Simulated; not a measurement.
# ZnAl15N16, r2SCAN: a self-consistent calculation at fixed positions

Program: an electronic-structure code (development build), plane waves with its own PAW datasets. The cell is a crystal's, with a point defect. It was generated, and needn't be a real material.

## Input

Lengths are in Å, energies in eV and positions fractional. Keys for the starting density, mixing and convergence are left out.

```yaml
crystal:
  lattice:
    - [6.2225499, 0.0, 0.0]
    - [-3.11127495, 5.38888629, 0.0]
    - [0.0, 0.0, 10.04941809]
  atoms:
    - { symbol: Zn, position: [0.166666667, 0.833333333, 0.0] }
    - { symbol: Al, position: [0.166666667, 0.833333333, 0.5] }
    - { symbol: Al, position: [0.166666667, 0.333333333, 0.0] }
    - { symbol: Al, position: [0.166666667, 0.333333333, 0.5] }
    - { symbol: Al, position: [0.666666667, 0.833333333, 0.0] }
    - { symbol: Al, position: [0.666666667, 0.833333333, 0.5] }
    - { symbol: Al, position: [0.666666667, 0.333333333, 0.0] }
    - { symbol: Al, position: [0.666666667, 0.333333333, 0.5] }
    - { symbol: Al, position: [0.333333333, 0.666666667, 0.25] }
    - { symbol: Al, position: [0.333333333, 0.666666667, 0.75] }
    - { symbol: Al, position: [0.333333333, 0.166666667, 0.25] }
    - { symbol: Al, position: [0.333333333, 0.166666667, 0.75] }
    - { symbol: Al, position: [0.833333333, 0.666666667, 0.25] }
    - { symbol: Al, position: [0.833333333, 0.666666667, 0.75] }
    - { symbol: Al, position: [0.833333333, 0.166666667, 0.25] }
    - { symbol: Al, position: [0.833333333, 0.166666667, 0.75] }
    - { symbol: "N", position: [0.166666667, 0.833333333, 0.197828161], spin: 0.25 }
    - { symbol: "N", position: [0.166666667, 0.833333333, 0.6895] }
    - { symbol: "N", position: [0.166666667, 0.333333333, 0.1895] }
    - { symbol: "N", position: [0.166666667, 0.333333333, 0.6895] }
    - { symbol: "N", position: [0.666666667, 0.833333333, 0.1895] }
    - { symbol: "N", position: [0.666666667, 0.833333333, 0.6895] }
    - { symbol: "N", position: [0.666666667, 0.333333333, 0.1895] }
    - { symbol: "N", position: [0.666666667, 0.333333333, 0.6895] }
    - { symbol: "N", position: [0.333333333, 0.666666667, 0.4395] }
    - { symbol: "N", position: [0.340688781, 0.659311219, 0.936829973], spin: 0.25 }
    - { symbol: "N", position: [0.333333333, 0.166666667, 0.4395] }
    - { symbol: "N", position: [0.340688781, 0.181377561, 0.936829973], spin: 0.25 }
    - { symbol: "N", position: [0.833333333, 0.666666667, 0.4395] }
    - { symbol: "N", position: [0.818622439, 0.659311219, 0.936829973], spin: 0.25 }
    - { symbol: "N", position: [0.833333333, 0.166666667, 0.4395] }
    - { symbol: "N", position: [0.833333333, 0.166666667, 0.9395] }
kpoints:
  mp_grid: { grid: [4, 4, 2], shift: [0.0, 0.0, 0.0] }
magnetization:
  spin_polarized: true
scf:
  occupations: { method: fermi_dirac }
hamiltonian:
  pseudopotentials: { kind: paw }
  xc: r2scan
basis:
  ecutwfc: 500
```

## Result

- Free energy: -17636.2503 eV per cell, -551.1328 eV per atom (its zero depends on the PAW datasets)
- Energy extrapolated to zero smearing: -17636.1710 eV per cell
- Valence electrons: 137
- k-points at the start of the run: 8
- Spin: collinear
- Total spin moment of the cell: about 0.7 μB

Electrons near each atom are the smooth valence density's integral over a sphere (radii in Å: Zn 1.40, Al 1.40, N 1.02). The spheres may overlap, only waves up to 11 Å⁻¹ are summed, and the values aren't ionic charges. The spin moments are the program's own, from other spheres that don't overlap.

| Atom | Electrons | Spin moment, μB |
|---|---|---|
| Zn 1 | 12.03 | 0.06 |
| Al 2 | 3.38 | 0.00 |
| Al 3 | 3.49 | 0.00 |
| Al 4 | 3.39 | 0.00 |
| Al 5 | 3.49 | 0.00 |
| Al 6 | 3.39 | 0.00 |
| Al 7 | 3.49 | 0.00 |
| Al 8 | 3.39 | 0.00 |
| Al 9 | 3.44 | 0.00 |
| Al 10 | 3.43 | 0.00 |
| Al 11 | 3.44 | 0.00 |
| Al 12 | 3.43 | 0.00 |
| Al 13 | 3.44 | 0.00 |
| Al 14 | 3.43 | 0.00 |
| Al 15 | 3.39 | 0.00 |
| Al 16 | 3.39 | 0.00 |
| N 17 | 5.16 | 0.07 |
| N 18 | 5.20 | 0.01 |
| N 19 | 5.20 | 0.00 |
| N 20 | 5.20 | 0.01 |
| N 21 | 5.20 | 0.00 |
| N 22 | 5.20 | 0.01 |
| N 23 | 5.20 | 0.00 |
| N 24 | 5.20 | 0.01 |
| N 25 | 5.20 | 0.01 |
| N 26 | 5.14 | 0.12 |
| N 27 | 5.20 | 0.01 |
| N 28 | 5.14 | 0.12 |
| N 29 | 5.20 | 0.01 |
| N 30 | 5.14 | 0.12 |
| N 31 | 5.21 | 0.00 |
| N 32 | 5.20 | 0.01 |

Long-wave Fourier components of the smooth valence density, as its integral over the cell times exp(-iG·r), in electrons:

| h k l | d, Å | Re | Im |
|---|---|---|---|
| 0 0 1 | 10.049 | 8.60 | 0.13 |
| 0 1 0 | 5.389 | 3.62 | 7.14 |
| 1 0 0 | 5.389 | 3.62 | -7.14 |
| 1 -1 0 | 5.389 | -3.62 | -7.14 |
| 0 0 2 | 5.025 | 8.03 | 0.66 |
| 0 1 1 | 4.749 | 3.73 | 6.53 |
| 0 1 -1 | 4.749 | 3.38 | 7.25 |
| 1 0 1 | 4.749 | 3.38 | -7.25 |
| 1 0 -1 | 4.749 | 3.73 | -6.53 |
| 1 -1 1 | 4.749 | -3.73 | -6.53 |
| 1 -1 -1 | 4.749 | -3.38 | -7.25 |
| 0 1 2 | 3.675 | 3.52 | 6.28 |
| 0 1 -2 | 3.675 | 3.73 | 6.98 |
| 1 0 2 | 3.675 | 3.73 | -6.98 |

This state isn't known to be the ground state.
